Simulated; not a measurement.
# Yb4Mg2S8, a composed functional: a self-consistent calculation at fixed positions

Program: an electronic-structure code (development build), plane waves with its own PAW datasets. The cell is a slab in vacuum. It was generated, and needn't be a real material.

## Input

Lengths are in Å, energies in eV and positions fractional. Keys for the starting density, mixing and convergence are left out.

```yaml
crystal:
  lattice:
    - [7.641672, 0.0, 0.0]
    - [-3.963178, 6.876347, 0.0]
    - [0.0, 0.0, 15.685203]
  atoms:
    - { symbol: Yb, position: [0.729767, 0.693874, 0.170582] }
    - { symbol: Yb, position: [0.896819, 0.016341, 0.376522] }
    - { symbol: Yb, position: [0.76993, 0.201748, 0.175312] }
    - { symbol: Yb, position: [0.271923, 0.233479, 0.18152] }
    - { symbol: Mg, position: [0.250786, 0.69129, 0.322014] }
    - { symbol: Mg, position: [0.259064, 0.726525, 0.033456] }
    - { symbol: S, position: [0.421846, 0.055486, 0.078455] }
    - { symbol: S, position: [0.933274, 0.068225, 0.081704] }
    - { symbol: S, position: [0.418462, 0.544824, 0.068201] }
    - { symbol: S, position: [0.570395, 0.856495, 0.272047] }
    - { symbol: S, position: [0.594426, 0.376964, 0.27753] }
    - { symbol: S, position: [0.080952, 0.367094, 0.272372] }
    - { symbol: S, position: [0.924524, 0.565927, 0.085153] }
    - { symbol: S, position: [0.07084, 0.866416, 0.284863] }
kpoints:
  mp_grid: { grid: [3, 3, 1], shift: [0.0, 0.5, 0.0] }
magnetization:
  spin_polarized: false
scf:
  occupations: { method: fermi_dirac }
  lower_state_search: standard
hamiltonian:
  pseudopotentials: { kind: paw }
  xc: { exchange: r2scan, correlation: pbe }
basis:
  ecutwfc: 500
```

## Result

- Free energy: -66333.7798 eV per cell, -4738.1271 eV per atom (its zero depends on the PAW datasets)
- Energy extrapolated to zero smearing: -66333.3902 eV per cell
- Valence electrons: 164
- k-points at the start of the run: 5
- Spin: not polarised

Electrons near each atom are the smooth valence density's integral over a sphere (radii in Å: Yb 1.40, Mg 1.40, S 1.32). The spheres may overlap, only waves up to 11 Å⁻¹ are summed, and the values aren't ionic charges.

| Atom | Electrons |
|---|---|
| Yb 1 | 21.97 |
| Yb 2 | 21.99 |
| Yb 3 | 22.00 |
| Yb 4 | 21.96 |
| Mg 5 | 9.06 |
| Mg 6 | 9.03 |
| S 7 | 5.32 |
| S 8 | 5.32 |
| S 9 | 5.36 |
| S 10 | 5.49 |
| S 11 | 5.32 |
| S 12 | 5.50 |
| S 13 | 5.35 |
| S 14 | 5.39 |

Long-wave Fourier components of the smooth valence density, as its integral over the cell times exp(-iG·r), in electrons:

| h k l | d, Å | Re | Im |
|---|---|---|---|
| 0 0 1 | 15.685 | 37.4 | -125 |
| 0 0 2 | 7.843 | -45.5 | -38.7 |
| 0 1 0 | 6.876 | 17.5 | -7.19 |
| 1 -1 0 | 6.738 | 21.9 | 18.2 |
| 1 0 0 | 6.621 | 13.9 | 16.7 |
| 0 1 1 | 6.298 | -26.9 | -15.2 |
| 0 1 -1 | 6.298 | -2.91 | 9.95 |
| 1 -1 1 | 6.191 | 6.39 | -31.3 |
| 1 -1 -1 | 6.191 | -17.9 | 11.7 |
| 1 0 1 | 6.100 | 3.81 | -13.3 |
| 1 0 -1 | 6.100 | -31.9 | 6.35 |
| 0 0 3 | 5.228 | -19.6 | -9.75 |
| 0 1 2 | 5.170 | -16.2 | 34.4 |
| 0 1 -2 | 5.170 | 16.2 | -1.31 |

This state isn't known to be the ground state.
